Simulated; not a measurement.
# FeCl4Rb2, revPBE0: a self-consistent calculation at fixed positions

Program: an electronic-structure code (development build), plane waves with its own PAW datasets. The cell is a known structure type with other elements put in, at an estimated volume. It was generated, and needn't be a real material.

## Input

Lengths are in Å, energies in eV and positions fractional. Keys for the starting density, mixing and convergence are left out.

```yaml
crystal:
  lattice:
    - [7.15878785, 0.0, 0.0]
    - [0.0, 7.15878785, 0.0]
    - [0.0, 0.0, 4.16326708]
  atoms:
    - { symbol: Fe, position: [0.0, 0.0, 0.0] }
    - { symbol: Cl, position: [0.23, 0.23, 0.0] }
    - { symbol: Cl, position: [0.77, 0.23, 0.0] }
    - { symbol: Cl, position: [0.77, 0.77, 0.0] }
    - { symbol: Cl, position: [0.23, 0.77, 0.0] }
    - { symbol: Rb, position: [0.5, 0.0, 0.5] }
    - { symbol: Rb, position: [0.0, 0.5, 0.5] }
kpoints:
  mp_grid: { grid: [2, 2, 3], shift: [0, 0, 0] }
magnetization:
  spin_polarized: false
scf:
  occupations: { method: fermi_dirac, width: 0.0705 }
hamiltonian:
  pseudopotentials: { kind: paw }
  xc: revpbe0
basis:
  ecutwfc: 420
```

## Result

The hybrid ran on the mesh above. Its free energy and density were then corrected to a 3×3×4 mesh, by adding the change that a revPBE run showed between the two meshes.

- Free energy: -15365.0698 eV per cell, -2195.0100 eV per atom (its zero depends on the PAW datasets)
- Valence electrons: 62
- k-points at the start of the run: 6
- Spin: not polarised

Electrons near each atom are the smooth valence density's integral over a sphere (radii in Å: Fe 1.40, Cl 1.28, Rb 1.40). The spheres may overlap, only waves up to 11 Å⁻¹ are summed, and the values aren't ionic charges.

| Atom | Electrons |
|---|---|
| Fe 1 | 15.38 |
| Cl 2 | 6.27 |
| Cl 3 | 6.27 |
| Cl 4 | 6.27 |
| Cl 5 | 6.27 |
| Rb 6 | 7.48 |
| Rb 7 | 7.48 |

Long-wave Fourier components of the smooth valence density, as the integral over the cell of the density times exp(-iG·r), in electrons:

| h k l | d, Å | Re | Im |
|---|---|---|---|
| 0 1 0 | 7.159 | 18.0 | 0.00 |
| 1 0 0 | 7.159 | 18.0 | 0.00 |
| 1 1 0 | 5.062 | 1.07 | 0.00 |
| 1 -1 0 | 5.062 | 1.07 | 0.00 |
| 0 0 1 | 4.163 | 21.6 | 0.00 |
| 0 1 1 | 3.599 | 14.6 | 0.00 |
| 0 1 -1 | 3.599 | 14.6 | 0.00 |
| 1 0 1 | 3.599 | 14.6 | 0.00 |
| 1 0 -1 | 3.599 | 14.6 | 0.00 |
| 0 2 0 | 3.579 | 5.52 | 0.00 |
| 2 0 0 | 3.579 | 5.52 | 0.00 |
| 1 1 1 | 3.216 | 21.1 | 0.00 |
| 1 1 -1 | 3.216 | 21.1 | 0.00 |
| 1 -1 1 | 3.216 | 21.1 | 0.00 |

This state isn't known to be the ground state. Spin polarisation was switched off, and a magnetic state may lie much lower.
